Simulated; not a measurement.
# GeN3, a composed functional: a self-consistent calculation at fixed positions

Program: an electronic-structure code (development build), plane waves with its own PAW datasets. The system is an isolated atom, molecule or cluster in a periodic box.

## Input

Lengths are in Å, energies in eV and positions fractional. Keys for the starting density, mixing and convergence are left out.

```yaml
crystal:
  lattice:
    - [9.825338, 0.0, 0.0]
    - [0.0, 11.100713, 0.0]
    - [0.0, 0.0, 11.55148]
  atoms:
    - { symbol: Ge, position: [0.552592872, 0.444622941, 0.49266687] }
    - { symbol: "N", position: [0.545843268, 0.603996019, 0.483599647] }
    - { symbol: "N", position: [0.447407128, 0.396003981, 0.38055094] }
    - { symbol: "N", position: [0.490663528, 0.401149237, 0.61944906] }
kpoints:
  mp_grid: { grid: [1, 1, 1], shift: [0.0, 0.0, 0.0] }
magnetization:
  spin_polarized: false
scf:
  occupations: { method: fermi_dirac, width: 0.0603 }
  lower_state_search: "off"
hamiltonian:
  pseudopotentials: { kind: paw }
  xc: { exchange: r2scan, correlation: pbe }
basis:
  ecutwfc: 500
```

## Result

- Free energy: -5441.1881 eV per cell, -1360.2970 eV per atom (its zero depends on the PAW datasets)
- Energy extrapolated to zero smearing: -5441.1217 eV per cell
- Valence electrons: 29
- k-points at the start of the run: 1
- Spin: not polarised

Electrons near each atom are the smooth valence density's integral over a sphere (radii in Å: Ge 1.40, N 1.02). The spheres may overlap, only waves up to 11 Å⁻¹ are summed, and the values aren't ionic charges.

| Atom | Electrons |
|---|---|
| Ge 1 | 14.63 |
| N 2 | 4.43 |
| N 3 | 4.47 |
| N 4 | 4.59 |

Long-wave Fourier components of the smooth valence density, as its integral over the cell times exp(-iG·r), in electrons:

| h k l | d, Å | Re | Im |
|---|---|---|---|
| 0 0 1 | 11.552 | -25.3 | -1.09 |
| 0 1 0 | 11.101 | -24.3 | -7.34 |
| 1 0 0 | 9.825 | -26.6 | 3.58 |
| 0 1 1 | 8.004 | 21.4 | 6.43 |
| 0 1 -1 | 8.004 | 21.3 | 4.71 |
| 1 0 1 | 7.484 | 22.7 | -3.18 |
| 1 0 -1 | 7.484 | 23.8 | -4.81 |
| 1 1 0 | 7.357 | 21.7 | 3.42 |
| 1 -1 0 | 7.357 | 22.9 | -10.1 |
| 1 1 1 | 6.205 | -19.1 | -1.59 |
| 1 1 -1 | 6.205 | -19.6 | -1.37 |
| 1 -1 1 | 6.205 | -19.4 | 7.63 |
| 1 -1 -1 | 6.205 | -20.4 | 10.0 |
| 0 0 2 | 5.776 | 17.0 | 2.01 |

This state isn't known to be the ground state.
